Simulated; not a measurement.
# S2Na2As2, r2SCAN: a self-consistent calculation at fixed positions

Program: an electronic-structure code (development build), plane waves with its own PAW datasets. The cell is a known structure type with other elements put in, at an estimated volume. It was generated, and needn't be a real material.

## Input

Lengths are in Å, energies in eV and positions fractional. Keys for the starting density, mixing and convergence are left out.

```yaml
crystal:
  lattice:
    - [4.532983, 0.0, 0.0]
    - [0.0, 4.532983, 0.0]
    - [0.0, 0.0, 7.317149]
  atoms:
    - { symbol: S, position: [0.0, 0.0, 0.0] }
    - { symbol: S, position: [0.5, 0.5, 0.0] }
    - { symbol: Na, position: [0.5, 0.0, 0.6539] }
    - { symbol: Na, position: [0.0, 0.5, 0.3461] }
    - { symbol: As, position: [0.5, 0.0, 0.2234] }
    - { symbol: As, position: [0.0, 0.5, 0.7766] }
kpoints:
  mp_grid: { grid: [4, 4, 3], shift: [0.0, 0.0, 0.0] }
magnetization:
  spin_polarized: false
scf:
  occupations: { method: fermi_dirac }
  lower_state_search: "off"
hamiltonian:
  pseudopotentials: { kind: paw }
  xc: r2scan
basis:
  ecutwfc: 500
```

## Result

- Free energy: -14516.2961 eV per cell, -2419.3827 eV per atom (its zero depends on the PAW datasets)
- Energy extrapolated to zero smearing: -14516.2239 eV per cell
- Valence electrons: 60
- k-points at the start of the run: 12
- Spin: not polarised

Electrons near each atom are the smooth valence density's integral over a sphere (radii in Å: S 1.32, Na 1.40, As 1.40). The spheres may overlap, only waves up to 11 Å⁻¹ are summed, and the values aren't ionic charges.

| Atom | Electrons |
|---|---|
| S 1 | 5.05 |
| S 2 | 5.05 |
| Na 3 | 8.19 |
| Na 4 | 8.19 |
| As 5 | 13.64 |
| As 6 | 13.64 |

Long-wave Fourier components of the smooth valence density, as its integral over the cell times exp(-iG·r), in electrons:

| h k l | d, Å | Re | Im |
|---|---|---|---|
| 0 0 1 | 7.317 | 5.65 | 0.00 |
| 0 1 1 | 3.853 | 0.00 | -10.7 |
| 0 1 -1 | 3.853 | 0.00 | 10.7 |
| 1 0 1 | 3.853 | 0.00 | 10.7 |
| 1 0 -1 | 3.853 | 0.00 | -10.7 |
| 0 0 2 | 3.659 | -19.3 | 0.00 |
| 1 1 0 | 3.205 | -28.6 | 0.00 |
| 1 -1 0 | 3.205 | -28.6 | 0.00 |
| 1 1 1 | 2.936 | 9.17 | 0.00 |
| 1 1 -1 | 2.936 | 9.17 | 0.00 |
| 1 -1 1 | 2.936 | 9.17 | 0.00 |
| 1 -1 -1 | 2.936 | 9.17 | 0.00 |
| 0 1 2 | 2.847 | 0.00 | -18.4 |
| 0 1 -2 | 2.847 | 0.00 | 18.4 |

This state isn't known to be the ground state.
